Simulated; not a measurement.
# O2Pd2, a composed functional: a self-consistent calculation at fixed positions

Program: an electronic-structure code (development build), plane waves with its own PAW datasets. The cell is strained, with displaced atoms. It was generated, and needn't be a real material.

## Input

Lengths are in Å, energies in eV and positions fractional. Keys for the starting density, mixing and convergence are left out.

```yaml
crystal:
  lattice:
    - [2.95944, 0.112545, -0.003815]
    - [0.112545, 2.947523, 0.001306]
    - [-0.006708, 0.002295, 5.109495]
  atoms:
    - { symbol: O, position: [0.979157, 0.017568, 0.238533], spin: 0.0 }
    - { symbol: O, position: [0.007913, 0.019539, 0.752892], spin: 0.0 }
    - { symbol: Pd, position: [0.466592, 0.996655, 0.007492], spin: 1.0 }
    - { symbol: Pd, position: [0.954293, 0.473591, 0.507515], spin: 1.0 }
kpoints:
  mp_grid: { grid: [4, 4, 2], shift: [0, 0, 0] }
magnetization:
  spin_polarized: true
scf:
  occupations: { method: fermi_dirac }
hamiltonian:
  pseudopotentials: { kind: paw }
  xc:
    exchange: hjs_pbesol
    correlation: pbesol
    exx: { coeff: 0.151, omega: 0.265 }
basis:
  ecutwfc: 420
```

## Result

The hybrid ran on the mesh above. Its free energy and density were then corrected to a 6×6×4 mesh, by adding the change that a PBEsol run showed between the two meshes.

- Free energy: -14957.8339 eV per cell, -3739.4585 eV per atom (its zero depends on the PAW datasets)
- Valence electrons: 48
- k-points at the start of the run: 20
- Spin: collinear, with every site's spin moment under 0.01 μB

Electrons near each atom are the smooth valence density's integral over a sphere (radii in Å: O 0.95, Pd 1.40). The spheres may overlap, only waves up to 11 Å⁻¹ are summed, and the values aren't ionic charges.

| Atom | Electrons |
|---|---|
| O 1 | 5.85 |
| O 2 | 5.86 |
| Pd 3 | 18.16 |
| Pd 4 | 17.96 |

Long-wave Fourier components of the smooth valence density, as the integral over the cell of the density times exp(-iG·r), in electrons:

| h k l | d, Å | Re | Im |
|---|---|---|---|
| 0 0 1 | 5.109 | 0.48 | 0.01 |
| 1 0 0 | 2.953 | 8.21 | 1.14 |
| 0 1 0 | 2.941 | 8.52 | -2.67 |
| 1 0 -1 | 2.560 | -19.6 | -5.82 |
| 0 0 2 | 2.555 | 12.4 | -2.34 |
| 1 0 1 | 2.554 | -18.6 | -3.93 |
| 0 1 1 | 2.550 | 20.3 | 0.90 |
| 0 1 -1 | 2.548 | 20.1 | 2.75 |
| 1 1 0 | 2.168 | -8.88 | -6.00 |
| 1 -1 0 | 2.009 | -8.72 | -1.35 |
| 1 1 -1 | 1.997 | -0.94 | 1.54 |
| 1 1 1 | 1.995 | 0.36 | 1.52 |
| 1 0 -2 | 1.935 | -6.04 | 0.54 |
| 0 1 2 | 1.930 | -5.80 | -0.69 |

This state isn't known to be the ground state.
